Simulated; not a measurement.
# GdO, a composed functional: a self-consistent calculation at fixed positions

Program: an electronic-structure code (development build), plane waves with its own PAW datasets. The cell is a known structure type with other elements put in, at an estimated volume. It was generated, and needn't be a real material.

## Input

Lengths are in Å, energies in eV and positions fractional. Keys for the starting density, mixing and convergence are left out.

```yaml
crystal:
  lattice:
    - [0.0, 2.565489, 2.565489]
    - [2.565489, 0.0, 2.565489]
    - [2.565489, 2.565489, 0.0]
  atoms:
    - { symbol: Gd, position: [0.0, 0.0, 0.0], spin: 7.0 }
    - { symbol: O, position: [0.5, 0.5, 0.5] }
kpoints:
  mp_grid: { grid: [4, 4, 4], shift: [0, 0, 0] }
magnetization:
  spin_polarized: true
scf:
  occupations: { method: fermi_dirac }
hamiltonian:
  pseudopotentials: { kind: paw }
  xc:
    exchange: pbe
    correlation: pbe
    exx: { coeff: 0.109, omega: 0.326 }
basis:
  ecutwfc: 420
```

## Result

The hybrid ran on the mesh above. Its free energy and density were then corrected to a 6×6×6 mesh, by adding the change that a PBE run showed between the two meshes.

- Free energy: -9903.4518 eV per cell, -4951.7259 eV per atom (its zero depends on the PAW datasets)
- Valence electrons: 24
- k-points at the start of the run: 8
- Spin: collinear
- Total spin moment of the cell: about 7.0 μB

Electrons near each atom are the smooth valence density's integral over a sphere (radii in Å: Gd 1.40, O 0.95). The spheres may overlap, only waves up to 11 Å⁻¹ are summed, and the values aren't ionic charges. The spin moments are the program's own, from other spheres that don't overlap.

| Atom | Electrons | Spin moment, μB |
|---|---|---|
| Gd 1 | 15.71 | 6.92 |
| O 2 | 5.60 | -0.03 |

Long-wave Fourier components of the smooth valence density, as its integral over the cell times exp(-iG·r), in electrons:

| h k l | d, Å | Re | Im |
|---|---|---|---|
| 0 0 1 | 2.962 | 5.84 | 0.00 |
| 0 1 0 | 2.962 | 5.84 | 0.00 |
| 1 0 0 | 2.962 | 5.84 | 0.00 |
| 1 1 1 | 2.962 | 5.84 | 0.00 |
| 0 1 1 | 2.566 | 13.0 | 0.00 |
| 1 0 1 | 2.566 | 13.0 | 0.00 |
| 1 1 0 | 2.566 | 13.0 | 0.00 |
| 0 1 -1 | 1.814 | 8.07 | 0.00 |
| 1 0 -1 | 1.814 | 8.07 | 0.00 |
| 1 1 2 | 1.814 | 8.07 | 0.00 |
| 1 2 1 | 1.814 | 8.07 | 0.00 |
| 1 -1 0 | 1.814 | 8.07 | 0.00 |
| 2 1 1 | 1.814 | 8.07 | 0.00 |
| 0 1 2 | 1.547 | 2.04 | 0.00 |

This state isn't known to be the ground state.
